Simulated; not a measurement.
# GdBi, PBE: a self-consistent calculation at fixed positions

Program: an electronic-structure code (development build), plane waves with its own PAW datasets. The cell is a crystal's, with a point defect. It was generated, and needn't be a real material.

## Input

Lengths are in Å, energies in eV and positions fractional. Keys for the starting density, mixing and convergence are left out.

```yaml
crystal:
  lattice:
    - [4.045947, -0.011025, -0.01745]
    - [-0.011025, 4.059091, -0.002931]
    - [-0.016584, -0.002785, 3.84797]
  atoms:
    - { symbol: Gd, position: [0.006467, 0.990617, 0.012805] }
    - { symbol: Bi, position: [0.511046, 0.491315, 0.520818] }
kpoints:
  mp_grid: { grid: [5, 5, 5], shift: [0.0, 0.0, 0.5] }
magnetization:
  spin_polarized: false
scf:
  occupations: { method: fermi_dirac }
  lower_state_search: "off"
hamiltonian:
  pseudopotentials: { kind: paw }
  xc: pbe
basis:
  ecutwfc: 420
```

## Result

- Free energy: -21723.3279 eV per cell, -10861.6640 eV per atom (its zero depends on the PAW datasets)
- Energy extrapolated to zero smearing: -21722.8882 eV per cell
- Valence electrons: 33
- k-points at the start of the run: 63
- Spin: not polarised

Electrons near each atom are the smooth valence density's integral over a sphere (radii in Å: Gd 1.40, Bi 1.40). The spheres may overlap, only waves up to 11 Å⁻¹ are summed, and the values aren't ionic charges.

| Atom | Electrons |
|---|---|
| Gd 1 | 15.80 |
| Bi 2 | 12.93 |

Long-wave Fourier components of the smooth valence density, as its integral over the cell times exp(-iG·r), in electrons:

| h k l | d, Å | Re | Im |
|---|---|---|---|
| 0 1 0 | 4.059 | 2.58 | 0.20 |
| 1 0 0 | 4.046 | 2.60 | 0.20 |
| 0 0 1 | 3.848 | 2.62 | 0.30 |
| 1 -1 0 | 2.873 | 17.6 | -1.94 |
| 1 1 0 | 2.858 | 17.6 | 0.08 |
| 1 0 -1 | 2.800 | 17.2 | 0.84 |
| 0 1 -1 | 2.795 | 17.0 | 2.72 |
| 0 1 1 | 2.791 | 17.1 | -0.77 |
| 1 0 1 | 2.776 | 16.9 | -2.62 |
| 1 -1 -1 | 2.308 | 2.67 | -0.19 |
| 1 1 -1 | 2.302 | 2.67 | 0.17 |
| 1 -1 1 | 2.297 | 2.72 | -0.08 |
| 1 1 1 | 2.286 | 2.71 | 0.28 |
| 0 2 0 | 2.030 | 11.1 | 1.28 |

This state isn't known to be the ground state.
